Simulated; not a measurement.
# EuCaAu4O8, PBE: a self-consistent calculation at fixed positions

Program: an electronic-structure code (development build), plane waves with its own PAW datasets. The cell is a crystal's, with a point defect. It was generated, and needn't be a real material.

## Input

Lengths are in Å, energies in eV and positions fractional. Keys for the starting density, mixing and convergence are left out.

```yaml
crystal:
  lattice:
    - [-0.041408, 6.100056, -0.070838]
    - [6.113597, -0.041408, -0.093382]
    - [3.11442, 3.08874, -5.140558]
  atoms:
    - { symbol: Eu, position: [0.344535, 0.123557, 0.765136] }
    - { symbol: Ca, position: [0.613567, 0.869533, 0.257489] }
    - { symbol: Au, position: [0.502588, 0.507148, 0.002657] }
    - { symbol: Au, position: [0.996147, 0.489481, 0.513875] }
    - { symbol: Au, position: [0.004898, 0.502738, 0.973193] }
    - { symbol: Au, position: [0.018965, 0.999337, 0.481423] }
    - { symbol: O, position: [0.371459, 0.481358, 0.350544] }
    - { symbol: O, position: [0.985432, 0.278848, 0.854852] }
    - { symbol: O, position: [0.751584, 0.152452, 0.379019] }
    - { symbol: O, position: [0.679306, 0.873805, 0.857824] }
    - { symbol: O, position: [0.645311, 0.505047, 0.661787] }
    - { symbol: O, position: [0.008609, 0.717072, 0.165635] }
    - { symbol: O, position: [0.220608, 0.827194, 0.662318] }
    - { symbol: O, position: [0.331504, 0.129342, 0.15431] }
kpoints:
  mp_grid: { grid: [4, 4, 4], shift: [0.0, 0.0, 0.0] }
magnetization:
  spin_polarized: false
scf:
  occupations: { method: fermi_dirac }
  lower_state_search: "off"
hamiltonian:
  pseudopotentials: { kind: paw }
  xc: pbe
basis:
  ecutwfc: 420
```

## Result

- Free energy: -67708.1914 eV per cell, -4836.2994 eV per atom (its zero depends on the PAW datasets)
- Energy extrapolated to zero smearing: -67707.7351 eV per cell
- Valence electrons: 151
- k-points at the start of the run: 36
- Spin: not polarised

Electrons near each atom are the smooth valence density's integral over a sphere (radii in Å: Eu 1.40, Ca 1.40, Au 1.40, O 0.95). The spheres may overlap, only waves up to 11 Å⁻¹ are summed, and the values aren't ionic charges.

| Atom | Electrons |
|---|---|
| Eu 1 | 14.66 |
| Ca 2 | 8.44 |
| Au 3 | 18.14 |
| Au 4 | 18.26 |
| Au 5 | 18.26 |
| Au 6 | 18.16 |
| O 7 | 5.66 |
| O 8 | 5.74 |
| O 9 | 5.54 |
| O 10 | 5.60 |
| O 11 | 5.68 |
| O 12 | 5.58 |
| O 13 | 5.71 |
| O 14 | 5.72 |

Long-wave Fourier components of the smooth valence density, as its integral over the cell times exp(-iG·r), in electrons:

| h k l | d, Å | Re | Im |
|---|---|---|---|
| 0 1 1 | 5.303 | -15.1 | -0.08 |
| 1 0 1 | 5.278 | -16.4 | 1.23 |
| 1 0 0 | 5.168 | 17.8 | -6.83 |
| 0 1 0 | 5.160 | -16.2 | -3.88 |
| 0 0 1 | 5.056 | 0.54 | 7.85 |
| 1 -1 0 | 4.347 | 1.46 | -6.58 |
| 1 1 1 | 4.287 | 1.57 | -7.79 |
| 1 1 2 | 3.333 | 11.2 | -1.49 |
| 1 -1 -1 | 3.305 | -9.36 | 4.08 |
| 1 -1 1 | 3.288 | 13.0 | -2.81 |
| 1 1 0 | 3.209 | -12.2 | -3.73 |
| 0 2 1 | 3.055 | -6.67 | -1.76 |
| 2 0 1 | 3.049 | 6.30 | -1.99 |
| 0 1 2 | 2.991 | -21.4 | 3.67 |

This state isn't known to be the ground state.
